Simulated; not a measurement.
# Sm4Ta4, PBE +U: a self-consistent calculation at fixed positions

Program: an electronic-structure code (development build), plane waves with its own PAW datasets. The cell is a known structure type with other elements put in, at an estimated volume. It was generated, and needn't be a real material.

## Input

Lengths are in Å, energies in eV and positions fractional. Keys for the starting density, mixing and convergence are left out.

```yaml
crystal:
  lattice:
    - [4.59729351, 0.0, 3.92910905]
    - [0.0, 4.59729351, 0.0]
    - [4.59729351, 0.0, -3.92910905]
  atoms:
    - { symbol: Sm, position: [0.25, 0.5, 0.25], spin: 5.0 }
    - { symbol: Sm, position: [0.75, 0.5, 0.75], spin: 5.0 }
    - { symbol: Ta, position: [0.25, 0.5, 0.75] }
    - { symbol: Ta, position: [0.75, 0.5, 0.25] }
    - { symbol: Ta, position: [0.0, 0.0, 0.5] }
    - { symbol: Ta, position: [0.5, 0.0, 0.0] }
    - { symbol: Sm, position: [0.0, 0.0, 0.0], spin: 5.0 }
    - { symbol: Sm, position: [0.5, 0.0, 0.5], spin: 5.0 }
kpoints:
  mp_grid: { grid: [3, 4, 3], shift: [0.5, 0.5, 0.5] }
magnetization:
  spin_polarized: true
scf:
  occupations: { method: fermi_dirac, width: 0.0742 }
  lower_state_search: full
hamiltonian:
  pseudopotentials: { kind: paw }
  xc: pbe
  hubbard:
    projectors: all-electron-ortho-atomic
    sites: [{ species: Sm, l: f, u_eff: 4.31 }]
basis:
  ecutwfc: 420
```

## Result

- Free energy: -72695.2239 eV per cell, -9086.9030 eV per atom (its zero depends on the PAW datasets)
- Energy extrapolated to zero smearing: -72695.1369 eV per cell
- Valence electrons: 116
- k-points at the start of the run: 18 (the crystal's symmetry wasn't imposed)
- Spin: collinear
- Total spin moment of the cell: about 0.0 μB

Electrons near each atom are the smooth valence density's integral over a sphere (radii in Å: Sm 1.40, Ta 1.40). The spheres may overlap, only waves up to 11 Å⁻¹ are summed, and the values aren't ionic charges. The spin moments are the program's own, from other spheres that don't overlap.

| Atom | Electrons | Spin moment, μB |
|---|---|---|
| Sm 1 | 14.18 | 5.52 |
| Sm 2 | 14.18 | 5.52 |
| Ta 3 | 11.22 | -0.02 |
| Ta 4 | 11.22 | -0.02 |
| Ta 5 | 11.22 | 0.02 |
| Ta 6 | 11.22 | 0.02 |
| Sm 7 | 14.18 | -5.52 |
| Sm 8 | 14.18 | -5.52 |

Long-wave Fourier components of the smooth valence density, as its integral over the cell times exp(-iG·r), in electrons:

| h k l | d, Å | Re | Im |
|---|---|---|---|
| 1 0 -1 | 3.929 | 9.45 | 0.00 |
| 1 1 1 | 3.251 | 9.10 | 0.00 |
| 1 -1 1 | 3.251 | 9.09 | 0.00 |
| 0 1 2 | 2.505 | 48.8 | 0.00 |
| 0 1 -2 | 2.505 | 48.8 | 0.00 |
| 2 1 0 | 2.505 | 48.8 | 0.00 |
| 2 -1 0 | 2.505 | 48.8 | 0.00 |
| 0 2 0 | 2.299 | 43.2 | 0.00 |
| 2 0 2 | 2.299 | 43.3 | 0.00 |
| 1 2 -1 | 1.984 | 6.68 | 0.00 |
| 1 -2 -1 | 1.984 | 6.71 | 0.00 |
| 1 0 3 | 1.984 | 6.71 | 0.00 |
| 3 0 1 | 1.984 | 6.68 | 0.00 |
| 2 0 -2 | 1.965 | 33.0 | 0.00 |

This state isn't known to be the ground state. An open f shell has many self-consistent states, and a run often ends in a higher one.
